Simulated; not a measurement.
# Cd2H4O4, r2SCAN: a self-consistent calculation at fixed positions

Program: an electronic-structure code (development build), plane waves with its own PAW datasets. The cell is a slab in vacuum. It was generated, and needn't be a real material.

## Input

Lengths are in Å, energies in eV and positions fractional. Keys for the starting density, mixing and convergence are left out.

```yaml
crystal:
  lattice:
    - [6.038518, 0.0, 0.0]
    - [0.795665, -3.226948, 0.0]
    - [0.0, 0.0, 21.20279107]
  atoms:
    - { symbol: Cd, position: [0.876524, 0.005142, 0.4699663] }
    - { symbol: Cd, position: [0.345141, 0.821589, 0.40089062] }
    - { symbol: H, position: [0.58635, 0.66201, 0.51634275] }
    - { symbol: H, position: [0.075655, 0.879802, 0.58973728] }
    - { symbol: H, position: [0.336834, 0.621954, 0.55147888] }
    - { symbol: O, position: [0.162014, 0.395116, 0.4564758] }
    - { symbol: O, position: [0.604139, 0.664589, 0.47138902] }
    - { symbol: O, position: [0.953926, 0.926724, 0.57799473] }
    - { symbol: H, position: [0.415267, 0.993085, 0.59012151] }
    - { symbol: O, position: [0.413108, 0.659239, 0.59910938] }
kpoints:
  mp_grid: { grid: [3, 6, 1], shift: [0.0, 0.0, 0.0] }
magnetization:
  spin_polarized: false
scf:
  occupations: { method: fermi_dirac }
  lower_state_search: "off"
hamiltonian:
  pseudopotentials: { kind: paw }
  xc: r2scan
efield:
  axis: 3
  dipole_correction: true
  amplitude: 0.145
basis:
  ecutwfc: 500
```

## Result

- Free energy: -18867.5664 eV per cell, -1886.7566 eV per atom (its zero depends on the PAW datasets)
- Energy extrapolated to zero smearing: -18867.5137 eV per cell
- Valence electrons: 68
- k-points at the start of the run: 10
- Spin: not polarised

Electrons near each atom are the smooth valence density's integral over a sphere (radii in Å: Cd 1.40, H 0.66, O 0.95). The spheres may overlap, only waves up to 11 Å⁻¹ are summed, and the values aren't ionic charges.

| Atom | Electrons |
|---|---|
| Cd 1 | 18.60 |
| Cd 2 | 18.65 |
| H 3 | 1.07 |
| H 4 | 1.80 |
| H 5 | 0.75 |
| O 6 | 5.51 |
| O 7 | 5.88 |
| O 8 | 5.88 |
| H 9 | 0.72 |
| O 10 | 5.70 |

Long-wave Fourier components of the smooth valence density, as its integral over the cell times exp(-iG·r), in electrons:

| h k l | d, Å | Re | Im |
|---|---|---|---|
| 0 0 1 | 21.203 | -60.8 | -10.1 |
| 0 0 2 | 10.601 | 42.1 | 17.4 |
| 0 0 3 | 7.068 | -18.9 | -20.7 |
| 1 0 0 | 5.863 | 0.82 | -5.93 |
| 1 0 1 | 5.651 | -8.11 | 5.76 |
| 1 0 -1 | 5.651 | 2.75 | -0.23 |
| 0 0 4 | 5.301 | -1.04 | 20.2 |
| 1 0 2 | 5.131 | 15.3 | 0.93 |
| 1 0 -2 | 5.131 | -0.84 | 9.54 |
| 1 0 3 | 4.512 | -18.3 | -11.3 |
| 1 0 -3 | 4.512 | -5.48 | -17.4 |
| 0 0 5 | 4.241 | 12.3 | -17.9 |
| 1 0 4 | 3.932 | 15.2 | 21.1 |
| 1 0 -4 | 3.932 | 13.1 | 20.0 |

This state isn't known to be the ground state.
